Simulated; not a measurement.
# WC, a composed functional: a self-consistent calculation at fixed positions

Program: an electronic-structure code (development build), plane waves with its own PAW datasets. The cell matches entry 2102298 of the Crystallography Open Database, at 1.049 times its volume per atom.

## Input

Lengths are in Å, energies in eV and positions fractional. Keys for the starting density, mixing and convergence are left out.

```yaml
crystal:
  lattice:
    - [2.94470667, 0.0, 0.0]
    - [-1.47235334, 2.55019585, 0.0]
    - [0.0, 0.0, 2.87459219]
  atoms:
    - { symbol: W, position: [0.0, 0.0, 0.0] }
    - { symbol: C, position: [0.66667, 0.33333, 0.5] }
kpoints:
  mp_grid: { grid: [7, 7, 6], shift: [0.0, 0.0, 0.0] }
magnetization:
  spin_polarized: false
scf:
  occupations: { method: gaussian, width: 0.0519 }
  lower_state_search: "off"
hamiltonian:
  pseudopotentials: { kind: paw }
  xc: { exchange: { slater: 0.57, rpw86: 0.43 }, correlation: pbe }
basis:
  ecutwfc: 420
```

## Result

- Free energy: -10467.5769 eV per cell, -5233.7885 eV per atom (its zero depends on the PAW datasets)
- Energy extrapolated to zero smearing: -10467.5766 eV per cell
- Valence electrons: 18
- k-points at the start of the run: 32
- Spin: not polarised

Electrons near each atom are the smooth valence density's integral over a sphere (radii in Å: W 1.40, C 1.06). The spheres may overlap, only waves up to 11 Å⁻¹ are summed, and the values aren't ionic charges.

| Atom | Electrons |
|---|---|
| W 1 | 12.83 |
| C 2 | 3.98 |

Long-wave Fourier components of the smooth valence density, as its integral over the cell times exp(-iG·r), in electrons:

| h k l | d, Å | Re | Im |
|---|---|---|---|
| 0 0 1 | 2.875 | 4.69 | 0.00 |
| 0 1 0 | 2.550 | 4.93 | -1.62 |
| 1 0 0 | 2.550 | 4.93 | 1.62 |
| 1 -1 0 | 2.550 | 4.93 | -1.62 |
| 0 1 1 | 1.908 | 4.01 | 0.92 |
| 0 1 -1 | 1.908 | 4.01 | 0.92 |
| 1 0 1 | 1.908 | 4.01 | -0.92 |
| 1 0 -1 | 1.908 | 4.01 | -0.92 |
| 1 -1 1 | 1.908 | 4.01 | 0.92 |
| 1 -1 -1 | 1.908 | 4.01 | 0.92 |
| 2 -1 0 | 1.472 | 2.15 | 0.00 |
| 1 1 0 | 1.472 | 2.15 | 0.00 |
| 1 -2 0 | 1.472 | 2.15 | 0.00 |
| 0 0 2 | 1.437 | 1.95 | 0.00 |

This state isn't known to be the ground state.
